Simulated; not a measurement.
# HoC2, PBE: a self-consistent calculation at fixed positions

Program: an electronic-structure code (development build), plane waves with its own PAW datasets. The cell is a known structure type with other elements put in, then strained and with its atoms displaced. It was generated, and needn't be a real material.

## Input

Lengths are in Å, energies in eV and positions fractional. Keys for the starting density, mixing and convergence are left out.

```yaml
crystal:
  lattice:
    - [0.042799, 3.921994, 0.006894]
    - [3.880936, 0.042799, -0.027114]
    - [1.984162, 1.976728, -3.201669]
  atoms:
    - { symbol: Ho, position: [0.975858, 0.011974, 0.027015] }
    - { symbol: C, position: [0.423127, 0.443475, 0.157347] }
    - { symbol: C, position: [0.619822, 0.602917, 0.783977] }
kpoints:
  mp_grid: { grid: [5, 6, 6], shift: [0.0, 0.0, 0.5] }
magnetization:
  spin_polarized: false
scf:
  occupations: { method: fermi_dirac }
  lower_state_search: "off"
hamiltonian:
  pseudopotentials: { kind: paw }
  xc: pbe
basis:
  ecutwfc: 420
```

## Result

- Free energy: -11818.8266 eV per cell, -3939.6089 eV per atom (its zero depends on the PAW datasets)
- Energy extrapolated to zero smearing: -11818.4817 eV per cell
- Valence electrons: 29
- k-points at the start of the run: 90
- Spin: not polarised

Electrons near each atom are the smooth valence density's integral over a sphere (radii in Å: Ho 1.40, C 1.06). The spheres may overlap, only waves up to 11 Å⁻¹ are summed, and the values aren't ionic charges.

| Atom | Electrons |
|---|---|
| Ho 1 | 18.88 |
| C 2 | 4.39 |
| C 3 | 4.43 |

Long-wave Fourier components of the smooth valence density, as the integral over the cell of the density times exp(-iG·r), in electrons:

| h k l | d, Å | Re | Im |
|---|---|---|---|
| 1 0 0 | 3.347 | 10.1 | 2.79 |
| 0 1 1 | 3.336 | 9.99 | -3.69 |
| 1 0 1 | 3.336 | 10.0 | -0.48 |
| 0 1 0 | 3.295 | 9.82 | -0.41 |
| 0 0 1 | 3.191 | 15.6 | -2.05 |
| 1 1 1 | 2.789 | 17.4 | -1.64 |
| 1 -1 0 | 2.728 | 16.8 | 2.90 |
| 1 1 2 | 2.108 | 10.6 | -2.52 |
| 1 1 0 | 2.092 | 11.1 | 0.41 |
| 1 -1 -1 | 2.087 | 9.90 | 3.70 |
| 1 -1 1 | 2.061 | 11.0 | 0.83 |
| 2 0 1 | 1.961 | 11.6 | 1.02 |
| 0 2 1 | 1.940 | 11.0 | -3.11 |
| 0 1 2 | 1.877 | 8.36 | -3.41 |

This state isn't known to be the ground state. Spin polarisation was switched off, and a magnetic state may lie much lower.
